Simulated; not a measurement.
# PrTl3, r2SCAN: a self-consistent calculation at fixed positions

Program: an electronic-structure code (development build), plane waves with its own PAW datasets. The cell is a known structure type with other elements put in, then strained and with its atoms displaced. It was generated, and needn't be a real material.

## Input

Lengths are in Å, energies in eV and positions fractional. Keys for the starting density, mixing and convergence are left out.

```yaml
crystal:
  lattice:
    - [4.668029, -0.009424, -0.001611]
    - [-0.009424, 4.693692, -0.108076]
    - [-0.001611, -0.108076, 4.658132]
  atoms:
    - { symbol: Pr, position: [0.001117, 0.998546, 0.000594] }
    - { symbol: Tl, position: [0.987603, 0.4895, 0.502451] }
    - { symbol: Tl, position: [0.511761, 0.999121, 0.502157] }
    - { symbol: Tl, position: [0.495487, 0.491088, 0.994756] }
kpoints:
  mp_grid: { grid: [4, 4, 4], shift: [0.0, 0.0, 0.0] }
magnetization:
  spin_polarized: false
scf:
  occupations: { method: fermi_dirac }
  lower_state_search: standard
hamiltonian:
  pseudopotentials: { kind: paw }
  xc: r2scan
basis:
  ecutwfc: 500
```

## Result

- Free energy: -41324.5567 eV per cell, -10331.1392 eV per atom (its zero depends on the PAW datasets)
- Energy extrapolated to zero smearing: -41324.3841 eV per cell
- Valence electrons: 52
- k-points at the start of the run: 36
- Spin: not polarised

Electrons near each atom are the smooth valence density's integral over a sphere (radii in Å: Pr 1.40, Tl 1.40). The spheres may overlap, only waves up to 11 Å⁻¹ are summed, and the values aren't ionic charges.

| Atom | Electrons |
|---|---|
| Pr 1 | 10.44 |
| Tl 2 | 11.40 |
| Tl 3 | 11.40 |
| Tl 4 | 11.40 |

Long-wave Fourier components of the smooth valence density, as its integral over the cell times exp(-iG·r), in electrons:

| h k l | d, Å | Re | Im |
|---|---|---|---|
| 0 1 0 | 4.690 | -0.91 | -1.06 |
| 1 0 0 | 4.668 | -0.95 | 1.14 |
| 0 0 1 | 4.654 | -0.96 | 0.57 |
| 0 1 -1 | 3.383 | -1.38 | 0.38 |
| 1 -1 0 | 3.315 | -1.38 | 0.22 |
| 1 1 0 | 3.302 | -1.34 | 0.08 |
| 1 0 -1 | 3.297 | -1.39 | -1.15 |
| 1 0 1 | 3.295 | -1.41 | -1.67 |
| 0 1 1 | 3.230 | -1.43 | -0.20 |
| 1 -1 1 | 2.742 | 23.5 | -0.66 |
| 1 1 -1 | 2.736 | 23.3 | 0.99 |
| 1 -1 -1 | 2.660 | 22.5 | -0.65 |
| 1 1 1 | 2.652 | 22.3 | 0.97 |
| 0 2 0 | 2.345 | 18.5 | 1.33 |

This state isn't known to be the ground state.
